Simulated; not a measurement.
# Se8Co4, r2SCAN: a self-consistent calculation at fixed positions

Program: an electronic-structure code (development build), plane waves with its own PAW datasets. The cell is a crystal's, with a point defect. It was generated, and needn't be a real material. It carries a charge of -2 e.

## Input

Lengths are in Å, energies in eV and positions fractional. Keys for the starting density, mixing and convergence are left out.

```yaml
crystal:
  lattice:
    - [5.97806, -0.01021, -0.044555]
    - [-0.01021, 5.704842, 0.087286]
    - [-0.044555, 0.087286, 5.945536]
  atoms:
    - { symbol: Se, position: [0.010441, 0.981942, 0.006902] }
    - { symbol: Co, position: [0.516129, 0.990889, 0.536085] }
    - { symbol: Co, position: [0.48211, 0.464078, 0.006603] }
    - { symbol: Co, position: [0.016674, 0.483874, 0.517659] }
    - { symbol: Se, position: [0.413227, 0.365293, 0.344427] }
    - { symbol: Se, position: [0.118632, 0.605707, 0.884232] }
    - { symbol: Se, position: [0.885936, 0.110541, 0.666774] }
    - { symbol: Co, position: [0.590449, 0.903697, 0.112138] }
    - { symbol: Se, position: [0.616045, 0.606753, 0.602693] }
    - { symbol: Se, position: [0.910957, 0.372379, 0.145408] }
    - { symbol: Se, position: [0.10905, 0.874523, 0.360342] }
    - { symbol: Se, position: [0.348518, 0.119105, 0.897618] }
kpoints:
  mp_grid: { grid: [3, 3, 3], shift: [0.0, 0.0, 0.5] }
magnetization:
  spin_polarized: false
scf:
  occupations: { method: fermi_dirac }
  lower_state_search: "off"
hamiltonian:
  pseudopotentials: { kind: paw }
  xc: r2scan
total_charge: -2
basis:
  ecutwfc: 500
```

## Result

- Free energy: -64317.2548 eV per cell, -5359.7712 eV per atom (its zero depends on the PAW datasets)
- Energy extrapolated to zero smearing: -64317.0765 eV per cell
- Valence electrons: 198
- k-points at the start of the run: 14
- Spin: not polarised

Electrons near each atom are the smooth valence density's integral over a sphere (radii in Å: Se 1.40, Co 1.39). The spheres may overlap, only waves up to 11 Å⁻¹ are summed, and the values aren't ionic charges.

| Atom | Electrons |
|---|---|
| Se 1 | 15.87 |
| Co 2 | 16.83 |
| Co 3 | 17.19 |
| Co 4 | 16.91 |
| Se 5 | 15.45 |
| Se 6 | 15.37 |
| Se 7 | 15.42 |
| Co 8 | 16.57 |
| Se 9 | 15.26 |
| Se 10 | 15.29 |
| Se 11 | 15.35 |
| Se 12 | 15.64 |

Long-wave Fourier components of the smooth valence density, as the integral over the cell of the density times exp(-iG·r), in electrons:

| h k l | d, Å | Re | Im |
|---|---|---|---|
| 1 0 0 | 5.978 | -1.33 | -5.58 |
| 0 0 1 | 5.943 | 6.05 | -1.26 |
| 0 1 0 | 5.703 | 1.54 | -5.60 |
| 1 0 -1 | 4.246 | 1.19 | -12.9 |
| 1 0 1 | 4.184 | -2.99 | -5.76 |
| 0 1 1 | 4.178 | 3.79 | -1.74 |
| 1 -1 0 | 4.133 | -2.31 | 1.41 |
| 1 1 0 | 4.120 | -4.05 | 4.63 |
| 0 1 -1 | 4.055 | 5.05 | -6.81 |
| 1 -1 -1 | 3.445 | 21.0 | -0.19 |
| 1 1 1 | 3.404 | 14.1 | 3.20 |
| 1 1 -1 | 3.368 | 10.7 | 8.03 |
| 1 -1 1 | 3.343 | 9.22 | -3.07 |
| 2 0 0 | 2.989 | 64.9 | -6.92 |

This state isn't known to be the ground state. Spin polarisation was switched off, and a magnetic state may lie much lower.
